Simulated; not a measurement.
# Sb4As2S4, r2SCAN: a self-consistent calculation at fixed positions

Program: an electronic-structure code (development build), plane waves with its own PAW datasets. The cell is disordered. It was generated, and needn't be a real material.

## Input

Lengths are in Å, energies in eV and positions fractional. Keys for the starting density, mixing and convergence are left out.

```yaml
crystal:
  lattice:
    - [5.72085, -0.605811, -0.744144]
    - [0.085814, 6.844678, 1.388145]
    - [1.074009, -0.341094, 6.061081]
  atoms:
    - { symbol: Sb, position: [0.927865, 0.745104, 0.588518] }
    - { symbol: Sb, position: [0.374251, 0.077563, 0.541881] }
    - { symbol: Sb, position: [0.699035, 0.488939, 0.171947] }
    - { symbol: Sb, position: [0.294647, 0.719517, 0.959325] }
    - { symbol: As, position: [0.532205, 0.422966, 0.743579] }
    - { symbol: As, position: [0.116697, 0.40986, 0.404185] }
    - { symbol: S, position: [0.835902, 0.138553, 0.712381] }
    - { symbol: S, position: [0.059558, 0.168624, 0.080579] }
    - { symbol: S, position: [0.447681, 0.718067, 0.423486] }
    - { symbol: S, position: [0.506485, 0.09404, 0.068256] }
kpoints:
  mp_grid: { grid: [3, 3, 3], shift: [0.5, 0.5, 0.0] }
magnetization:
  spin_polarized: false
scf:
  occupations: { method: cold, width: 0.0505 }
  lower_state_search: "off"
hamiltonian:
  pseudopotentials: { kind: paw }
  xc: r2scan
basis:
  ecutwfc: 500
```

## Result

- Free energy: -39343.4423 eV per cell, -3934.3442 eV per atom (its zero depends on the PAW datasets)
- Energy extrapolated to zero smearing: -39343.4427 eV per cell
- Valence electrons: 114
- k-points at the start of the run: 14
- Spin: not polarised

Electrons near each atom are the smooth valence density's integral over a sphere (radii in Å: Sb 1.40, As 1.40, S 1.32). The spheres may overlap, only waves up to 11 Å⁻¹ are summed, and the values aren't ionic charges.

| Atom | Electrons |
|---|---|
| Sb 1 | 12.86 |
| Sb 2 | 12.86 |
| Sb 3 | 12.86 |
| Sb 4 | 12.88 |
| As 5 | 13.76 |
| As 6 | 13.73 |
| S 7 | 5.06 |
| S 8 | 4.97 |
| S 9 | 5.19 |
| S 10 | 5.04 |

Long-wave Fourier components of the smooth valence density, as its integral over the cell times exp(-iG·r), in electrons:

| h k l | d, Å | Re | Im |
|---|---|---|---|
| 0 1 0 | 6.859 | -19.0 | -0.81 |
| 0 0 1 | 6.087 | -13.0 | 5.88 |
| 1 0 0 | 5.748 | -10.4 | -8.70 |
| 0 1 1 | 4.936 | -7.17 | 11.2 |
| 1 -1 0 | 4.703 | -2.01 | -14.9 |
| 1 0 1 | 4.331 | -9.96 | -3.87 |
| 0 1 -1 | 4.246 | 0.93 | -3.59 |
| 1 1 0 | 4.158 | 2.47 | -3.61 |
| 1 0 -1 | 4.042 | -9.79 | 11.3 |
| 1 -1 -1 | 3.808 | -15.6 | -1.15 |
| 1 1 1 | 3.684 | 12.5 | 4.18 |
| 1 -1 1 | 3.641 | 3.73 | 11.3 |
| 0 2 0 | 3.429 | 3.22 | -2.09 |
| 1 1 -1 | 3.227 | 42.3 | -22.8 |

This state isn't known to be the ground state.
